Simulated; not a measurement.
# Pb3Lu, r2SCAN: a self-consistent calculation at fixed positions

Program: an electronic-structure code (development build), plane waves with its own PAW datasets. The cell is strained, with displaced atoms. It was generated, and needn't be a real material.

## Input

Lengths are in Å, energies in eV and positions fractional. Keys for the starting density, mixing and convergence are left out.

```yaml
crystal:
  lattice:
    - [4.821264, 0.008526, 0.018738]
    - [0.008526, 4.842018, -0.020651]
    - [0.018738, -0.020651, 4.813102]
  atoms:
    - { symbol: Pb, position: [0.009229, 0.447272, 0.588631] }
    - { symbol: Pb, position: [0.466864, 0.960172, 0.450272] }
    - { symbol: Pb, position: [0.526842, 0.465662, 0.98704] }
    - { symbol: Lu, position: [0.050604, 0.993869, 0.048437] }
kpoints:
  mp_grid: { grid: [4, 4, 4], shift: [0.0, 0.0, 0.0] }
magnetization:
  spin_polarized: false
scf:
  occupations: { method: fermi_dirac }
  lower_state_search: "off"
hamiltonian:
  pseudopotentials: { kind: paw }
  xc: r2scan
basis:
  ecutwfc: 500
```

## Result

- Free energy: -50506.4927 eV per cell, -12626.6232 eV per atom (its zero depends on the PAW datasets)
- Energy extrapolated to zero smearing: -50506.4612 eV per cell
- Valence electrons: 67
- k-points at the start of the run: 36
- Spin: not polarised

Electrons near each atom are the smooth valence density's integral over a sphere (radii in Å: Pb 1.40, Lu 1.40). The spheres may overlap, only waves up to 11 Å⁻¹ are summed, and the values aren't ionic charges.

| Atom | Electrons |
|---|---|
| Pb 1 | 12.11 |
| Pb 2 | 12.13 |
| Pb 3 | 12.10 |
| Lu 4 | 22.80 |

Long-wave Fourier components of the smooth valence density, as its integral over the cell times exp(-iG·r), in electrons:

| h k l | d, Å | Re | Im |
|---|---|---|---|
| 0 1 0 | 4.842 | 10.8 | -2.33 |
| 1 0 0 | 4.821 | 9.60 | -7.63 |
| 0 0 1 | 4.813 | 11.4 | -3.08 |
| 0 1 -1 | 3.428 | 5.68 | 12.1 |
| 1 1 0 | 3.422 | 10.3 | -10.8 |
| 1 0 1 | 3.420 | 6.73 | -0.86 |
| 1 -1 0 | 3.410 | 8.65 | -5.99 |
| 0 1 1 | 3.399 | 10.6 | -13.7 |
| 1 0 -1 | 3.393 | 11.0 | -3.11 |
| 1 -1 1 | 2.798 | 30.2 | -15.9 |
| 1 1 -1 | 2.790 | 34.8 | 6.25 |
| 1 1 1 | 2.788 | 32.1 | -5.31 |
| 1 -1 -1 | 2.768 | 35.6 | -5.16 |
| 0 2 0 | 2.421 | 29.6 | 9.83 |

This state isn't known to be the ground state.
